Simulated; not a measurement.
# Lu2BrPCo2Se2, RPBE: a self-consistent calculation at fixed positions

Program: an electronic-structure code (development build), plane waves with its own PAW datasets. The cell is a stack of two films. It was generated, and needn't be a real material.

## Input

Lengths are in Å, energies in eV and positions fractional. Keys for the starting density, mixing and convergence are left out.

```yaml
crystal:
  lattice:
    - [7.050966, -0.307214, -0.173223]
    - [1.263127, -3.813323, -0.13097]
    - [-0.175002, 0.196002, 6.883167]
  atoms:
    - { symbol: Lu, position: [0.631872, 0.436077, 0.322598] }
    - { symbol: Lu, position: [0.298266, 0.098856, 0.079492] }
    - { symbol: Br, position: [0.983933, 0.754195, 0.201821] }
    - { symbol: P, position: [0.407342, 0.084383, 0.468957] }
    - { symbol: Co, position: [0.669933, 0.014124, 0.703775] }
    - { symbol: Co, position: [0.021573, 0.831415, 0.822971] }
    - { symbol: Se, position: [0.959456, 0.384362, 0.660996] }
    - { symbol: Se, position: [0.420344, 0.659006, 0.720905] }
kpoints:
  mp_grid: { grid: [3, 5, 3], shift: [0.5, 0.0, 0.5] }
magnetization:
  spin_polarized: false
scf:
  occupations: { method: fermi_dirac, width: 0.0543 }
  lower_state_search: "off"
hamiltonian:
  pseudopotentials: { kind: paw }
  xc: rpbe
basis:
  ecutwfc: 420
```

## Result

- Free energy: -54251.8202 eV per cell, -6781.4775 eV per atom (its zero depends on the PAW datasets)
- Energy extrapolated to zero smearing: -54251.7796 eV per cell
- Valence electrons: 128
- k-points at the start of the run: 23
- Spin: not polarised

Electrons near each atom are the smooth valence density's integral over a sphere (radii in Å: Lu 1.40, Br 1.40, P 1.39, Co 1.39, Se 1.40). The spheres may overlap, only waves up to 11 Å⁻¹ are summed, and the values aren't ionic charges.

| Atom | Electrons |
|---|---|
| Lu 1 | 22.81 |
| Lu 2 | 22.76 |
| Br 3 | 6.11 |
| P 4 | 4.63 |
| Co 5 | 16.48 |
| Co 6 | 16.65 |
| Se 7 | 15.09 |
| Se 8 | 15.00 |

Long-wave Fourier components of the smooth valence density, as its integral over the cell times exp(-iG·r), in electrons:

| h k l | d, Å | Re | Im |
|---|---|---|---|
| 0 0 1 | 6.870 | -0.40 | 18.7 |
| 1 0 0 | 6.595 | -10.3 | 1.80 |
| 1 0 -1 | 4.828 | 11.8 | -45.3 |
| 1 0 1 | 4.690 | 5.70 | -9.96 |
| 1 1 0 | 3.908 | 5.94 | -8.00 |
| 0 1 0 | 3.751 | 5.14 | -2.86 |
| 1 1 -1 | 3.508 | 4.95 | 2.77 |
| 0 0 2 | 3.435 | -37.5 | -13.2 |
| 0 1 -1 | 3.368 | 44.0 | -8.62 |
| 2 0 0 | 3.297 | 9.74 | -4.43 |
| 1 1 1 | 3.296 | -27.4 | 1.51 |
| 0 1 1 | 3.221 | 2.49 | 15.9 |
| 1 0 -2 | 3.083 | 17.8 | -22.4 |
| 2 1 0 | 3.074 | -23.7 | 25.3 |

This state isn't known to be the ground state.
